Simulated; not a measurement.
# GaHSiCa, r2SCAN: a self-consistent calculation at fixed positions

Program: an electronic-structure code (development build), plane waves with its own PAW datasets. The cell is a known structure type with other elements put in, at an estimated volume. It was generated, and needn't be a real material.

## Input

Lengths are in Å, energies in eV and positions fractional. Keys for the starting density, mixing and convergence are left out.

```yaml
crystal:
  lattice:
    - [2.052523, 3.555069, 0.0]
    - [-2.052523, 3.555069, 0.0]
    - [0.0, 0.0, 4.74648]
  atoms:
    - { symbol: Ga, position: [0.6667, 0.6666, 0.5652] }
    - { symbol: H, position: [0.6667, 0.6666, 0.9293] }
    - { symbol: Si, position: [0.3333, 0.3334, 0.4243] }
    - { symbol: Ca, position: [0.0, 0.0, 0.0] }
kpoints:
  mp_grid: { grid: [5, 5, 4], shift: [0.0, 0.0, 0.0] }
magnetization:
  spin_polarized: false
scf:
  occupations: { method: tetrahedron }
  lower_state_search: "off"
hamiltonian:
  pseudopotentials: { kind: paw }
  xc: r2scan
basis:
  ecutwfc: 500
```

## Result

- Free energy: -6268.7394 eV per cell, -1567.1849 eV per atom (its zero depends on the PAW datasets)
- Valence electrons: 28
- k-points at the start of the run: 33
- Spin: not polarised

Electrons near each atom are the smooth valence density's integral over a sphere (radii in Å: Ga 1.40, H 0.66, Si 1.40, Ca 1.40). The spheres may overlap, only waves up to 11 Å⁻¹ are summed, and the values aren't ionic charges.

| Atom | Electrons |
|---|---|
| Ga 1 | 12.26 |
| H 2 | 0.69 |
| Si 3 | 3.36 |
| Ca 4 | 8.43 |

Long-wave Fourier components of the smooth valence density, as its integral over the cell times exp(-iG·r), in electrons:

| h k l | d, Å | Re | Im |
|---|---|---|---|
| 0 0 1 | 4.747 | -3.99 | 3.60 |
| 0 1 0 | 3.555 | 0.09 | 7.78 |
| 1 1 0 | 3.555 | 0.10 | -7.78 |
| 1 0 0 | 3.555 | 0.10 | 7.78 |
| 0 1 1 | 2.845 | 5.77 | -7.46 |
| 0 1 -1 | 2.845 | 13.2 | -4.10 |
| 1 1 1 | 2.845 | 13.2 | 4.10 |
| 1 1 -1 | 2.845 | 5.77 | 7.46 |
| 1 0 1 | 2.845 | 5.77 | -7.46 |
| 1 0 -1 | 2.845 | 13.2 | -4.10 |
| 0 0 2 | 2.373 | 10.5 | -5.04 |
| 1 2 0 | 2.053 | 11.3 | 0.00 |
| 1 -1 0 | 2.053 | 11.3 | 0.00 |
| 2 1 0 | 2.053 | 11.3 | 0.00 |

This state isn't known to be the ground state.
